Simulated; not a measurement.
# Br2OAs4, r2SCAN with spin-orbit coupling: a self-consistent calculation at fixed positions

Program: an electronic-structure code (development build), plane waves with its own PAW datasets. The cell is a known structure type with other elements put in, at an estimated volume. It was generated, and needn't be a real material.

## Input

Lengths are in Å, energies in eV and positions fractional. Keys for the starting density, mixing and convergence are left out.

```yaml
crystal:
  lattice:
    - [0.0, 4.623779, 0.0]
    - [4.623779, 0.0, 0.0]
    - [2.31189, 2.31189, -7.325513]
  atoms:
    - { symbol: Br, position: [0.35614, 0.35614, 0.28772] }
    - { symbol: Br, position: [0.64386, 0.64386, 0.71228] }
    - { symbol: O, position: [0.0, 0.0, 0.0] }
    - { symbol: As, position: [0.15489, 0.15489, 0.69022] }
    - { symbol: As, position: [0.84511, 0.84511, 0.30978] }
    - { symbol: As, position: [0.5, 0.0, 0.0] }
    - { symbol: As, position: [0.0, 0.5, 0.0] }
kpoints:
  mp_grid: { grid: [4, 4, 3], shift: [0.5, 0.5, 0.5] }
magnetization:
  noncollinear: true
  spin_orbit: true
scf:
  occupations: { method: fermi_dirac }
hamiltonian:
  pseudopotentials: { kind: paw_fr }
  xc: r2scan
basis:
  ecutwfc: 500
```

## Result

- Free energy: -25585.5166 eV per cell, -3655.0738 eV per atom (its zero depends on the PAW datasets)
- Energy extrapolated to zero smearing: -25585.4092 eV per cell
- Valence electrons: 80
- k-points at the start of the run: 16
- Spin: spinor wavefunctions, with every site's spin moment under 0.01 μB

Electrons near each atom are the smooth valence density's integral over a sphere (radii in Å: Br 1.40, O 0.95, As 1.40). The spheres may overlap, only waves up to 11 Å⁻¹ are summed, and the values aren't ionic charges.

| Atom | Electrons |
|---|---|
| Br 1 | 5.95 |
| Br 2 | 5.95 |
| O 3 | 5.55 |
| As 4 | 13.54 |
| As 5 | 13.54 |
| As 6 | 13.59 |
| As 7 | 13.59 |

Long-wave Fourier components of the smooth valence density, as its integral over the cell times exp(-iG·r), in electrons:

| h k l | d, Å | Re | Im |
|---|---|---|---|
| 0 0 1 | 7.325 | 20.2 | 0.00 |
| 0 1 0 | 4.409 | 13.0 | 0.00 |
| 1 0 0 | 4.409 | 13.0 | 0.00 |
| 0 1 1 | 4.409 | 13.0 | 0.00 |
| 1 0 1 | 4.409 | 13.0 | 0.00 |
| 0 0 2 | 3.663 | 3.80 | 0.00 |
| 0 1 -1 | 3.358 | -9.99 | 0.00 |
| 1 0 -1 | 3.358 | -9.99 | 0.00 |
| 0 1 2 | 3.358 | -9.99 | 0.00 |
| 1 0 2 | 3.358 | -9.99 | 0.00 |
| 1 1 1 | 3.269 | 11.0 | 0.00 |
| 1 -1 0 | 3.269 | 11.0 | 0.00 |
| 1 1 0 | 2.986 | -24.0 | 0.00 |
| 1 1 2 | 2.986 | -24.0 | 0.00 |

This state isn't known to be the ground state.
